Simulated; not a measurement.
# PdMn3, a composed functional: a self-consistent calculation at fixed positions

Program: an electronic-structure code (development build), plane waves with its own PAW datasets. The cell is a known structure type with other elements put in, at an estimated volume. It was generated, and needn't be a real material.

## Input

Lengths are in Å, energies in eV and positions fractional. Keys for the starting density, mixing and convergence are left out.

```yaml
crystal:
  lattice:
    - [3.776005, 0.0, 0.0]
    - [0.0, 3.776005, 0.0]
    - [0.0, 0.0, 3.776005]
  atoms:
    - { symbol: Pd, position: [0.0, 0.0, 0.0] }
    - { symbol: Mn, position: [0.0, 0.5, 0.5] }
    - { symbol: Mn, position: [0.5, 0.0, 0.5] }
    - { symbol: Mn, position: [0.5, 0.5, 0.0] }
kpoints:
  mp_grid: { grid: [5, 5, 5], shift: [0.0, 0.0, 0.0] }
magnetization:
  spin_polarized: false
scf:
  occupations: { method: cold, width: 0.0126 }
  lower_state_search: "off"
hamiltonian:
  pseudopotentials: { kind: paw }
  xc: { exchange: r2scan, correlation: pbe }
basis:
  ecutwfc: 500
```

## Result

- Free energy: -18692.3310 eV per cell, -4673.0828 eV per atom (its zero depends on the PAW datasets)
- Energy extrapolated to zero smearing: -18692.3308 eV per cell
- Valence electrons: 63
- k-points at the start of the run: 10
- Spin: not polarised

Electrons near each atom are the smooth valence density's integral over a sphere (radii in Å: Pd 1.40, Mn 1.40). The spheres may overlap, only waves up to 11 Å⁻¹ are summed, and the values aren't ionic charges.

| Atom | Electrons |
|---|---|
| Pd 1 | 17.54 |
| Mn 2 | 14.56 |
| Mn 3 | 14.56 |
| Mn 4 | 14.56 |

Long-wave Fourier components of the smooth valence density, as its integral over the cell times exp(-iG·r), in electrons:

| h k l | d, Å | Re | Im |
|---|---|---|---|
| 0 0 1 | 3.776 | 1.80 | 0.00 |
| 0 1 0 | 3.776 | 1.80 | 0.00 |
| 1 0 0 | 3.776 | 1.80 | 0.00 |
| 0 1 1 | 2.670 | 0.92 | 0.00 |
| 0 1 -1 | 2.670 | 0.92 | 0.00 |
| 1 0 1 | 2.670 | 0.92 | 0.00 |
| 1 0 -1 | 2.670 | 0.92 | 0.00 |
| 1 1 0 | 2.670 | 0.92 | 0.00 |
| 1 -1 0 | 2.670 | 0.92 | 0.00 |
| 1 1 1 | 2.180 | 32.5 | 0.00 |
| 1 1 -1 | 2.180 | 32.5 | 0.00 |
| 1 -1 1 | 2.180 | 32.5 | 0.00 |
| 1 -1 -1 | 2.180 | 32.5 | 0.00 |
| 0 0 2 | 1.888 | 27.6 | 0.00 |

This state isn't known to be the ground state.
